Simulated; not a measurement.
# Y4F12, PBE: a self-consistent calculation at fixed positions

Program: an electronic-structure code (development build), plane waves with its own PAW datasets. The cell is strained, with displaced atoms. It was generated, and needn't be a real material.

## Input

Lengths are in Å, energies in eV and positions fractional. Keys for the starting density, mixing and convergence are left out.

```yaml
crystal:
  lattice:
    - [6.216855, 0.021019, -0.061517]
    - [0.022663, 6.696139, -0.005126]
    - [-0.042538, -0.003287, 4.450733]
  atoms:
    - { symbol: "Y", position: [0.365828, 0.275184, 0.00468] }
    - { symbol: "Y", position: [0.100776, 0.763498, 0.540427] }
    - { symbol: "Y", position: [0.845689, 0.270073, 0.4239] }
    - { symbol: "Y", position: [0.624262, 0.745061, 0.921349] }
    - { symbol: F, position: [0.169333, 0.094487, 0.417186] }
    - { symbol: F, position: [0.341709, 0.936926, 0.841379] }
    - { symbol: F, position: [0.63695, 0.421828, 0.144192] }
    - { symbol: F, position: [0.826121, 0.549694, 0.627501] }
    - { symbol: F, position: [0.879646, 0.931189, 0.661732] }
    - { symbol: F, position: [0.668375, 0.061431, 0.168695] }
    - { symbol: F, position: [0.280767, 0.598996, 0.798608] }
    - { symbol: F, position: [0.181312, 0.47735, 0.324785] }
    - { symbol: F, position: [0.548796, 0.195946, 0.567064] }
    - { symbol: F, position: [0.960538, 0.727947, 0.118715] }
    - { symbol: F, position: [0.032871, 0.302718, 0.866407] }
    - { symbol: F, position: [0.460756, 0.705557, 0.411638] }
kpoints:
  mp_grid: { grid: [3, 3, 4], shift: [0.5, 0.0, 0.0] }
magnetization:
  spin_polarized: false
scf:
  occupations: { method: fermi_dirac }
  lower_state_search: "off"
hamiltonian:
  pseudopotentials: { kind: paw }
  xc: pbe
basis:
  ecutwfc: 420
```

## Result

- Free energy: -25121.7579 eV per cell, -1570.1099 eV per atom (its zero depends on the PAW datasets)
- Energy extrapolated to zero smearing: -25121.7579 eV per cell
- Valence electrons: 128
- k-points at the start of the run: 19
- Spin: not polarised

Electrons near each atom are the smooth valence density's integral over a sphere (radii in Å: Y 1.40, F 0.96). The spheres may overlap, only waves up to 11 Å⁻¹ are summed, and the values aren't ionic charges.

| Atom | Electrons |
|---|---|
| Y 1 | 8.93 |
| Y 2 | 9.74 |
| Y 3 | 9.28 |
| Y 4 | 8.83 |
| F 5 | 6.74 |
| F 6 | 6.77 |
| F 7 | 6.85 |
| F 8 | 6.82 |
| F 9 | 6.86 |
| F 10 | 6.78 |
| F 11 | 6.84 |
| F 12 | 6.78 |
| F 13 | 6.79 |
| F 14 | 6.79 |
| F 15 | 6.76 |
| F 16 | 6.74 |

Long-wave Fourier components of the smooth valence density, as its integral over the cell times exp(-iG·r), in electrons:

| h k l | d, Å | Re | Im |
|---|---|---|---|
| 0 1 0 | 6.696 | -5.08 | 1.62 |
| 1 0 0 | 6.216 | 1.69 | -0.54 |
| 1 1 0 | 4.571 | 0.49 | 4.87 |
| 1 -1 0 | 4.540 | -5.39 | -1.55 |
| 0 0 1 | 4.450 | -6.09 | 3.30 |
| 0 1 -1 | 3.709 | 6.68 | -4.24 |
| 0 1 1 | 3.704 | -12.3 | 3.66 |
| 1 0 -1 | 3.652 | -16.4 | -2.52 |
| 1 0 1 | 3.586 | -6.86 | 2.71 |
| 0 2 0 | 3.348 | -13.0 | -4.16 |
| 1 1 -1 | 3.213 | -18.7 | 5.52 |
| 1 -1 -1 | 3.199 | 8.08 | 2.13 |
| 1 1 1 | 3.164 | -7.07 | -1.56 |
| 1 -1 1 | 3.157 | 7.71 | 2.88 |

This state isn't known to be the ground state.
